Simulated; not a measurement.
# OCo5, r2SCAN: a self-consistent calculation at fixed positions

Program: an electronic-structure code (development build), plane waves with its own PAW datasets. The cell is a known structure type with other elements put in, at an estimated volume. It was generated, and needn't be a real material.

## Input

Lengths are in Å, energies in eV and positions fractional. Keys for the starting density, mixing and convergence are left out.

```yaml
crystal:
  lattice:
    - [4.484379, 0.0, 0.0]
    - [-2.242189, 3.883587, 0.0]
    - [0.0, 0.0, 3.553794]
  atoms:
    - { symbol: O, position: [0.0, 0.0, 0.0] }
    - { symbol: Co, position: [0.3333, 0.6667, 0.0] }
    - { symbol: Co, position: [0.6666, 0.3333, 0.0] }
    - { symbol: Co, position: [0.5, 0.0, 0.5] }
    - { symbol: Co, position: [0.5, 0.5, 0.5] }
    - { symbol: Co, position: [0.0, 0.5, 0.5] }
kpoints:
  mp_grid: { grid: [5, 5, 5], shift: [0.0, 0.0, 0.5] }
magnetization:
  spin_polarized: false
scf:
  occupations: { method: fermi_dirac, width: 0.0972 }
  lower_state_search: "off"
hamiltonian:
  pseudopotentials: { kind: paw }
  xc: r2scan
basis:
  ecutwfc: 500
```

## Result

- Free energy: -26214.8530 eV per cell, -4369.1422 eV per atom (its zero depends on the PAW datasets)
- Energy extrapolated to zero smearing: -26214.6364 eV per cell
- Valence electrons: 91
- k-points at the start of the run: 27
- Spin: not polarised

Electrons near each atom are the smooth valence density's integral over a sphere (radii in Å: O 0.95, Co 1.39). The spheres may overlap, only waves up to 11 Å⁻¹ are summed, and the values aren't ionic charges.

| Atom | Electrons |
|---|---|
| O 1 | 5.33 |
| Co 2 | 17.55 |
| Co 3 | 17.55 |
| Co 4 | 17.62 |
| Co 5 | 17.63 |
| Co 6 | 17.63 |

Long-wave Fourier components of the smooth valence density, as its integral over the cell times exp(-iG·r), in electrons:

| h k l | d, Å | Re | Im |
|---|---|---|---|
| 0 1 0 | 3.884 | -23.0 | 0.00 |
| 1 0 0 | 3.884 | -23.0 | 0.00 |
| 1 -1 0 | 3.884 | -23.0 | 0.00 |
| 0 0 1 | 3.554 | -8.85 | 0.00 |
| 0 1 1 | 2.622 | 3.99 | 0.00 |
| 0 1 -1 | 2.622 | 3.99 | 0.00 |
| 1 0 1 | 2.622 | 3.99 | 0.00 |
| 1 0 -1 | 2.622 | 3.99 | 0.00 |
| 1 -1 1 | 2.622 | 3.99 | 0.00 |
| 1 -1 -1 | 2.622 | 3.99 | 0.00 |
| 1 1 0 | 2.242 | 14.0 | 0.01 |
| 1 -2 0 | 2.242 | 14.0 | 0.01 |
| 2 -1 0 | 2.242 | 14.0 | 0.01 |
| 0 2 0 | 1.942 | 21.5 | 0.00 |

This state isn't known to be the ground state.
